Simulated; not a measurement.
# HoNi2Sn, r2SCAN: a self-consistent calculation at fixed positions

Program: an electronic-structure code (development build), plane waves with its own PAW datasets. The cell is a known structure type with other elements put in, at an estimated volume. It was generated, and needn't be a real material.

## Input

Lengths are in Å, energies in eV and positions fractional. Keys for the starting density, mixing and convergence are left out.

```yaml
crystal:
  lattice:
    - [0.0, 3.26357485, 3.26357485]
    - [3.26357485, 0.0, 3.26357485]
    - [3.26357485, 3.26357485, 0.0]
  atoms:
    - { symbol: Ho, position: [0.0, 0.0, 0.0] }
    - { symbol: Ni, position: [0.25, 0.25, 0.25] }
    - { symbol: Ni, position: [0.75, 0.75, 0.75] }
    - { symbol: Sn, position: [0.5, 0.5, 0.5] }
kpoints:
  mp_grid: { grid: [5, 5, 5], shift: [0.0, 0.0, 0.0] }
magnetization:
  spin_polarized: false
scf:
  occupations: { method: tetrahedron }
hamiltonian:
  pseudopotentials: { kind: paw }
  xc: r2scan
basis:
  ecutwfc: 500
```

## Result

- Free energy: -29058.3046 eV per cell, -7264.5761 eV per atom (its zero depends on the PAW datasets)
- Valence electrons: 71
- k-points at the start of the run: 63 (the crystal's symmetry wasn't imposed)
- Spin: not polarised

Electrons near each atom are the smooth valence density's integral over a sphere (radii in Å: Ho 1.40, Ni 1.38, Sn 1.40). The spheres may overlap, only waves up to 11 Å⁻¹ are summed, and the values aren't ionic charges.

| Atom | Electrons |
|---|---|
| Ho 1 | 19.04 |
| Ni 2 | 17.50 |
| Ni 3 | 17.50 |
| Sn 4 | 12.36 |

Long-wave Fourier components of the smooth valence density, as its integral over the cell times exp(-iG·r), in electrons:

| h k l | d, Å | Re | Im |
|---|---|---|---|
| 0 1 0 | 3.768 | 5.82 | 0.00 |
| 1 0 0 | 3.768 | 5.82 | 0.00 |
| 0 0 1 | 3.768 | 5.82 | 0.00 |
| 1 1 1 | 3.768 | 5.83 | 0.00 |
| 1 1 0 | 3.264 | -5.36 | 0.00 |
| 0 1 1 | 3.264 | -5.36 | 0.00 |
| 1 0 1 | 3.264 | -5.36 | 0.00 |
| 1 -1 0 | 2.308 | 40.5 | 0.00 |
| 0 1 -1 | 2.308 | 40.5 | 0.00 |
| 1 0 -1 | 2.308 | 40.5 | 0.00 |
| 1 2 1 | 2.308 | 40.5 | 0.00 |
| 2 1 1 | 2.308 | 40.5 | 0.00 |
| 1 1 2 | 2.308 | 40.5 | 0.00 |
| 1 -1 1 | 1.968 | 4.09 | 0.00 |

This state isn't known to be the ground state.
